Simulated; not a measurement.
# P2Li2O6, Hartree-Fock: a self-consistent calculation at fixed positions

Program: an electronic-structure code (development build), plane waves with its own PAW datasets. The cell is a known structure type with other elements put in, at an estimated volume. It was generated, and needn't be a real material.

## Input

Lengths are in Å, energies in eV and positions fractional. Keys for the starting density, mixing and convergence are left out.

```yaml
crystal:
  lattice:
    - [2.336667, 4.047226, 0.0]
    - [-2.336667, 4.047226, 0.0]
    - [0.0, -2.69815, 4.604002]
  atoms:
    - { symbol: P, position: [0.3386, 0.3386, 0.0158] }
    - { symbol: P, position: [0.6614, 0.6614, 0.9842] }
    - { symbol: Li, position: [0.139, 0.139, 0.417] }
    - { symbol: Li, position: [0.861, 0.861, 0.583] }
    - { symbol: O, position: [0.2987, 0.5477, 0.7821] }
    - { symbol: O, position: [0.9357, 0.2987, 0.7821] }
    - { symbol: O, position: [0.5477, 0.9357, 0.7821] }
    - { symbol: O, position: [0.7013, 0.4523, 0.2179] }
    - { symbol: O, position: [0.0643, 0.7013, 0.2179] }
    - { symbol: O, position: [0.4523, 0.0643, 0.2179] }
kpoints:
  mp_grid: { grid: [3, 3, 3], shift: [0, 0, 0] }
magnetization:
  spin_polarized: false
scf:
  occupations: { method: fermi_dirac }
hamiltonian:
  pseudopotentials: { kind: paw }
  xc: hf
basis:
  ecutwfc: 420
```

## Result

The hybrid ran on the mesh above. Its free energy and density were then corrected to a 5×5×4 mesh, by adding the change that a PBE run showed between the two meshes.

- Free energy: -5252.6250 eV per cell, -525.2625 eV per atom (its zero depends on the PAW datasets)
- Valence electrons: 52
- k-points at the start of the run: 6
- Spin: not polarised

Electrons near each atom are the smooth valence density's integral over a sphere (radii in Å: P 1.39, Li 1.40, O 0.95). The spheres may overlap, only waves up to 11 Å⁻¹ are summed, and the values aren't ionic charges.

| Atom | Electrons |
|---|---|
| P 1 | 7.28 |
| P 2 | 7.28 |
| Li 3 | 3.46 |
| Li 4 | 3.46 |
| O 5 | 5.94 |
| O 6 | 5.94 |
| O 7 | 5.94 |
| O 8 | 5.94 |
| O 9 | 5.94 |
| O 10 | 5.94 |

Long-wave Fourier components of the smooth valence density, as the integral over the cell of the density times exp(-iG·r), in electrons:

| h k l | d, Å | Re | Im |
|---|---|---|---|
| 0 0 1 | 4.604 | 8.02 | 0.00 |
| 1 0 0 | 3.884 | -3.05 | 0.00 |
| 1 1 -1 | 3.884 | -3.05 | 0.00 |
| 0 1 0 | 3.884 | -3.05 | 0.00 |
| 1 0 -1 | 3.492 | -5.51 | 0.00 |
| 0 1 -1 | 3.492 | -5.51 | 0.00 |
| 1 1 0 | 3.492 | -5.51 | 0.00 |
| 0 1 1 | 2.627 | -2.84 | 0.00 |
| 1 0 1 | 2.627 | -2.84 | 0.00 |
| 1 1 -2 | 2.627 | -2.84 | 0.00 |
| 1 2 -1 | 2.337 | -5.97 | 0.00 |
| 1 -1 0 | 2.337 | -5.97 | 0.00 |
| 2 1 -1 | 2.337 | -5.97 | 0.00 |
| 0 0 2 | 2.302 | -17.2 | 0.00 |

This state isn't known to be the ground state.
